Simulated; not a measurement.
# Te4Tm2Al2, PBE: a self-consistent calculation at fixed positions

Program: an electronic-structure code (development build), plane waves with its own PAW datasets. The cell is a known structure type with other elements put in, then strained and with its atoms displaced. It was generated, and needn't be a real material.

## Input

Lengths are in Å, energies in eV and positions fractional. Keys for the starting density, mixing and convergence are left out.

```yaml
crystal:
  lattice:
    - [-0.069649, 6.095803, 0.080142]
    - [6.081735, -0.069649, 0.064281]
    - [2.942558, 2.933928, -6.030447]
  atoms:
    - { symbol: Te, position: [0.376343, 0.354145, 0.759844] }
    - { symbol: Te, position: [0.627685, 0.119725, 0.240297] }
    - { symbol: Te, position: [0.878377, 0.86306, 0.748469] }
    - { symbol: Te, position: [0.138526, 0.626841, 0.253412] }
    - { symbol: Tm, position: [0.978575, 0.001714, 0.007824] }
    - { symbol: Tm, position: [0.747689, 0.244989, 0.492412] }
    - { symbol: Al, position: [0.501662, 0.506596, 0.01564] }
    - { symbol: Al, position: [0.229673, 0.752437, 0.503199] }
kpoints:
  mp_grid: { grid: [3, 4, 3], shift: [0.0, 0.5, 0.5] }
magnetization:
  spin_polarized: false
scf:
  occupations: { method: fermi_dirac }
  lower_state_search: "off"
hamiltonian:
  pseudopotentials: { kind: paw }
  xc: pbe
basis:
  ecutwfc: 420
```

## Result

- Free energy: -54817.7354 eV per cell, -6852.2169 eV per atom (its zero depends on the PAW datasets)
- Energy extrapolated to zero smearing: -54817.3826 eV per cell
- Valence electrons: 116
- k-points at the start of the run: 18
- Spin: not polarised

Electrons near each atom are the smooth valence density's integral over a sphere (radii in Å: Te 1.40, Tm 1.40, Al 1.40). The spheres may overlap, only waves up to 11 Å⁻¹ are summed, and the values aren't ionic charges.

| Atom | Electrons |
|---|---|
| Te 1 | 14.38 |
| Te 2 | 14.54 |
| Te 3 | 14.48 |
| Te 4 | 14.44 |
| Tm 5 | 21.39 |
| Tm 6 | 21.29 |
| Al 7 | 2.12 |
| Al 8 | 2.17 |

Long-wave Fourier components of the smooth valence density, as its integral over the cell times exp(-iG·r), in electrons:

| h k l | d, Å | Re | Im |
|---|---|---|---|
| 0 0 1 | 6.100 | 1.27 | -2.13 |
| 1 0 0 | 5.510 | 17.5 | 20.3 |
| 0 1 0 | 5.489 | 20.0 | -18.5 |
| 0 1 1 | 5.395 | 17.7 | 15.9 |
| 1 0 1 | 5.394 | 17.3 | -15.4 |
| 1 -1 0 | 4.355 | -0.29 | 1.54 |
| 1 1 1 | 4.254 | -0.05 | -2.64 |
| 1 -1 -1 | 3.550 | 32.0 | -40.5 |
| 1 1 0 | 3.546 | 35.0 | 45.9 |
| 1 -1 1 | 3.538 | 40.0 | 45.0 |
| 1 1 2 | 3.436 | 36.0 | -39.2 |
| 1 0 -1 | 3.425 | 14.6 | -13.7 |
| 0 1 -1 | 3.414 | 16.0 | 15.5 |
| 0 1 2 | 3.347 | 17.4 | -19.8 |

This state isn't known to be the ground state.
